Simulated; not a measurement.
# O2Na5CuSB2Pr2Pd6, PBE: a self-consistent calculation at fixed positions

Program: an electronic-structure code (development build), plane waves with its own PAW datasets. The cell is a stack of two films. It was generated, and needn't be a real material.

## Input

Lengths are in Å, energies in eV and positions fractional. Keys for the starting density, mixing and convergence are left out.

```yaml
crystal:
  lattice:
    - [4.339443, 0.01258, -0.002081]
    - [-0.01258, -4.400815, 0.012835]
    - [-0.007969, -0.049141, 16.602852]
  atoms:
    - { symbol: O, position: [0.811919, 0.586092, 0.446325] }
    - { symbol: O, position: [0.812244, 0.578247, 0.212843] }
    - { symbol: Na, position: [0.77906, 0.077703, 0.465816] }
    - { symbol: Na, position: [0.294824, 0.574099, 0.467545] }
    - { symbol: Na, position: [0.804309, 0.073707, 0.189926] }
    - { symbol: Na, position: [0.307053, 0.585775, 0.187702] }
    - { symbol: Cu, position: [0.786957, 0.558972, 0.325932] }
    - { symbol: Na, position: [0.799349, 0.572103, 0.061474] }
    - { symbol: S, position: [0.291706, 0.087877, 0.066203] }
    - { symbol: B, position: [0.293042, 0.579718, 0.59214] }
    - { symbol: B, position: [0.298833, 0.586402, 0.823868] }
    - { symbol: Pr, position: [0.79633, 0.088346, 0.710144] }
    - { symbol: Pr, position: [0.804347, 0.076518, 0.940267] }
    - { symbol: Pd, position: [0.294983, 0.081004, 0.590959] }
    - { symbol: Pd, position: [0.300318, 0.073764, 0.823581] }
    - { symbol: Pd, position: [0.802413, 0.58145, 0.594153] }
    - { symbol: Pd, position: [0.800924, 0.594001, 0.82095] }
    - { symbol: Pd, position: [0.288606, 0.58071, 0.710176] }
    - { symbol: Pd, position: [0.303296, 0.57347, 0.9382] }
kpoints:
  mp_grid: { grid: [4, 4, 1], shift: [0.0, 0.5, 0.5] }
magnetization:
  spin_polarized: false
scf:
  occupations: { method: fermi_dirac }
  lower_state_search: "off"
hamiltonian:
  pseudopotentials: { kind: paw }
  xc: pbe
basis:
  ecutwfc: 420
```

## Result

- Free energy: -72116.6342 eV per cell, -3795.6123 eV per atom (its zero depends on the PAW datasets)
- Energy extrapolated to zero smearing: -72116.1364 eV per cell
- Valence electrons: 222
- k-points at the start of the run: 8
- Spin: not polarised

Electrons near each atom are the smooth valence density's integral over a sphere (radii in Å: O 0.95, Na 1.40, Cu 1.40, S 1.32, B 1.15, Pr 1.40, Pd 1.40). The spheres may overlap, only waves up to 11 Å⁻¹ are summed, and the values aren't ionic charges.

| Atom | Electrons |
|---|---|
| O 1 | 5.60 |
| O 2 | 5.64 |
| Na 3 | 8.51 |
| Na 4 | 8.76 |
| Na 5 | 8.47 |
| Na 6 | 8.49 |
| Cu 7 | 18.63 |
| Na 8 | 8.39 |
| S 9 | 5.28 |
| B 10 | 3.12 |
| B 11 | 3.60 |
| Pr 12 | 10.58 |
| Pr 13 | 10.53 |
| Pd 14 | 17.43 |
| Pd 15 | 17.60 |
| Pd 16 | 17.42 |
| Pd 17 | 17.61 |
| Pd 18 | 17.87 |
| Pd 19 | 17.56 |

Long-wave Fourier components of the smooth valence density, as its integral over the cell times exp(-iG·r), in electrons:

| h k l | d, Å | Re | Im |
|---|---|---|---|
| 0 0 1 | 16.603 | -4.66 | 45.9 |
| 0 0 2 | 8.301 | -10.5 | 2.42 |
| 0 0 3 | 5.534 | -11.8 | 18.2 |
| 0 1 0 | 4.401 | -41.7 | 21.7 |
| 1 0 0 | 4.339 | 4.81 | 13.5 |
| 0 1 1 | 4.260 | 7.52 | 9.80 |
| 0 1 -1 | 4.248 | 1.90 | -12.3 |
| 1 0 -1 | 4.199 | -35.9 | -2.68 |
| 1 0 1 | 4.197 | 29.4 | -19.5 |
| 0 0 4 | 4.151 | -6.29 | -1.81 |
| 0 1 2 | 3.898 | 2.31 | -15.8 |
| 0 1 -2 | 3.879 | 13.4 | 5.77 |
| 1 0 -2 | 3.847 | 7.94 | -7.27 |
| 1 0 2 | 3.844 | -12.7 | -5.62 |

This state isn't known to be the ground state.
